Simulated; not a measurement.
# O10Pb4Cr2, a composed functional: a self-consistent calculation at fixed positions

Program: an electronic-structure code (development build), plane waves with its own PAW datasets. The cell is a known structure type with other elements put in, at an estimated volume. It was generated, and needn't be a real material.

## Input

Lengths are in Å, energies in eV and positions fractional. Keys for the starting density, mixing and convergence are left out.

```yaml
crystal:
  lattice:
    - [0.0, 5.674312, 0.0]
    - [6.998207, -2.837156, 0.0]
    - [2.95185, 0.0, -6.541893]
  atoms:
    - { symbol: O, position: [0.0982, 0.7058, 0.7858] }
    - { symbol: O, position: [0.3924, 0.2942, 0.2142] }
    - { symbol: O, position: [0.9018, 0.2942, 0.2142] }
    - { symbol: O, position: [0.6076, 0.7058, 0.7858] }
    - { symbol: O, position: [0.7007, 0.4014, 0.6925] }
    - { symbol: O, position: [0.2993, 0.5986, 0.3075] }
    - { symbol: Pb, position: [0.5132, 0.0264, 0.742] }
    - { symbol: Pb, position: [0.4868, 0.9736, 0.258] }
    - { symbol: Pb, position: [0.1374, 0.2748, 0.8834] }
    - { symbol: Pb, position: [0.8626, 0.7252, 0.1166] }
    - { symbol: O, position: [0.0848, 0.1696, 0.6015] }
    - { symbol: O, position: [0.9152, 0.8304, 0.3985] }
    - { symbol: O, position: [0.2541, 0.0, 0.0] }
    - { symbol: O, position: [0.7459, 0.0, 0.0] }
    - { symbol: Cr, position: [0.8324, 0.6648, 0.661] }
    - { symbol: Cr, position: [0.1676, 0.3352, 0.339] }
kpoints:
  mp_grid: { grid: [4, 3, 3], shift: [0.0, 0.5, 0.5] }
magnetization:
  spin_polarized: false
scf:
  occupations: { method: fermi_dirac }
  lower_state_search: "off"
hamiltonian:
  pseudopotentials: { kind: paw }
  xc: { exchange: { pbe: 0.32, slater: 0.68 }, correlation: pbe }
basis:
  ecutwfc: 420
```

## Result

- Free energy: -58716.4356 eV per cell, -3669.7772 eV per atom (its zero depends on the PAW datasets)
- Energy extrapolated to zero smearing: -58716.4334 eV per cell
- Valence electrons: 144
- k-points at the start of the run: 19
- Spin: not polarised

Electrons near each atom are the smooth valence density's integral over a sphere (radii in Å: O 0.95, Pb 1.40, Cr 1.40). The spheres may overlap, only waves up to 11 Å⁻¹ are summed, and the values aren't ionic charges.

| Atom | Electrons |
|---|---|
| O 1 | 5.53 |
| O 2 | 5.53 |
| O 3 | 5.53 |
| O 4 | 5.53 |
| O 5 | 5.52 |
| O 6 | 5.52 |
| Pb 7 | 11.91 |
| Pb 8 | 11.91 |
| Pb 9 | 11.89 |
| Pb 10 | 11.89 |
| O 11 | 5.54 |
| O 12 | 5.54 |
| O 13 | 5.63 |
| O 14 | 5.63 |
| Cr 15 | 15.37 |
| Cr 16 | 15.37 |

Long-wave Fourier components of the smooth valence density, as its integral over the cell times exp(-iG·r), in electrons:

| h k l | d, Å | Re | Im |
|---|---|---|---|
| 0 0 1 | 6.542 | 6.48 | 0.00 |
| 0 1 0 | 6.379 | 8.28 | 0.00 |
| 0 1 1 | 5.952 | 3.58 | 0.00 |
| 1 0 0 | 5.185 | 10.3 | 0.00 |
| 1 -1 0 | 5.185 | 10.3 | 0.00 |
| 1 0 1 | 4.441 | -15.9 | 0.00 |
| 1 -1 -1 | 4.441 | -15.9 | 0.00 |
| 0 1 -1 | 3.845 | 18.6 | 0.00 |
| 1 0 -1 | 3.768 | 12.1 | 0.00 |
| 1 -1 1 | 3.768 | 12.1 | 0.00 |
| 0 1 2 | 3.567 | 21.7 | 0.00 |
| 1 1 1 | 3.532 | 10.7 | 0.00 |
| 1 -2 -1 | 3.532 | 10.7 | 0.00 |
| 0 2 1 | 3.487 | 24.4 | 0.00 |

This state isn't known to be the ground state.
